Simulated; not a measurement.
# Ir4Eu2, a composed functional: a self-consistent calculation at fixed positions

Program: an electronic-structure code (development build), plane waves with its own PAW datasets. The cell is a known structure type with other elements put in, at an estimated volume. It was generated, and needn't be a real material.

## Input

Lengths are in Å, energies in eV and positions fractional. Keys for the starting density, mixing and convergence are left out.

```yaml
crystal:
  lattice:
    - [0.0, 3.859138, 3.859138]
    - [3.859138, 0.0, 3.859138]
    - [3.859138, 3.859138, 0.0]
  atoms:
    - { symbol: Ir, position: [0.625, 0.625, 0.625] }
    - { symbol: Ir, position: [0.125, 0.625, 0.625] }
    - { symbol: Ir, position: [0.625, 0.625, 0.125] }
    - { symbol: Ir, position: [0.625, 0.125, 0.625] }
    - { symbol: Eu, position: [0.0, 0.0, 0.0] }
    - { symbol: Eu, position: [0.25, 0.25, 0.25] }
kpoints:
  mp_grid: { grid: [4, 4, 4], shift: [0.0, 0.0, 0.0] }
magnetization:
  spin_polarized: false
scf:
  occupations: { method: fermi_dirac }
  lower_state_search: "off"
hamiltonian:
  pseudopotentials: { kind: paw }
  xc: { exchange: b88, correlation: pbe }
basis:
  ecutwfc: 420
```

## Result

- Free energy: -65480.7821 eV per cell, -10913.4637 eV per atom (its zero depends on the PAW datasets)
- Energy extrapolated to zero smearing: -65479.9983 eV per cell
- Valence electrons: 102
- k-points at the start of the run: 8
- Spin: not polarised

Electrons near each atom are the smooth valence density's integral over a sphere (radii in Å: Ir 1.40, Eu 1.40). The spheres may overlap, only waves up to 11 Å⁻¹ are summed, and the values aren't ionic charges.

| Atom | Electrons |
|---|---|
| Ir 1 | 15.98 |
| Ir 2 | 15.98 |
| Ir 3 | 15.98 |
| Ir 4 | 15.98 |
| Eu 5 | 14.82 |
| Eu 6 | 14.82 |

Long-wave Fourier components of the smooth valence density, as its integral over the cell times exp(-iG·r), in electrons:

| h k l | d, Å | Re | Im |
|---|---|---|---|
| 0 1 0 | 4.456 | -5.96 | 5.96 |
| 1 0 0 | 4.456 | -5.96 | 5.96 |
| 0 0 1 | 4.456 | -5.96 | 5.96 |
| 1 1 1 | 4.456 | -5.96 | -5.96 |
| 1 -1 0 | 2.729 | 17.3 | 0.00 |
| 0 1 -1 | 2.729 | 17.3 | 0.00 |
| 1 0 -1 | 2.729 | 17.3 | 0.00 |
| 1 2 1 | 2.729 | 17.3 | 0.00 |
| 2 1 1 | 2.729 | 17.3 | 0.00 |
| 1 1 2 | 2.729 | 17.3 | 0.00 |
| 0 2 1 | 2.327 | 17.6 | 17.6 |
| 1 1 -1 | 2.327 | 17.6 | -17.6 |
| 1 2 0 | 2.327 | 17.6 | 17.6 |
| 1 -1 1 | 2.327 | 17.6 | -17.6 |

This state isn't known to be the ground state.
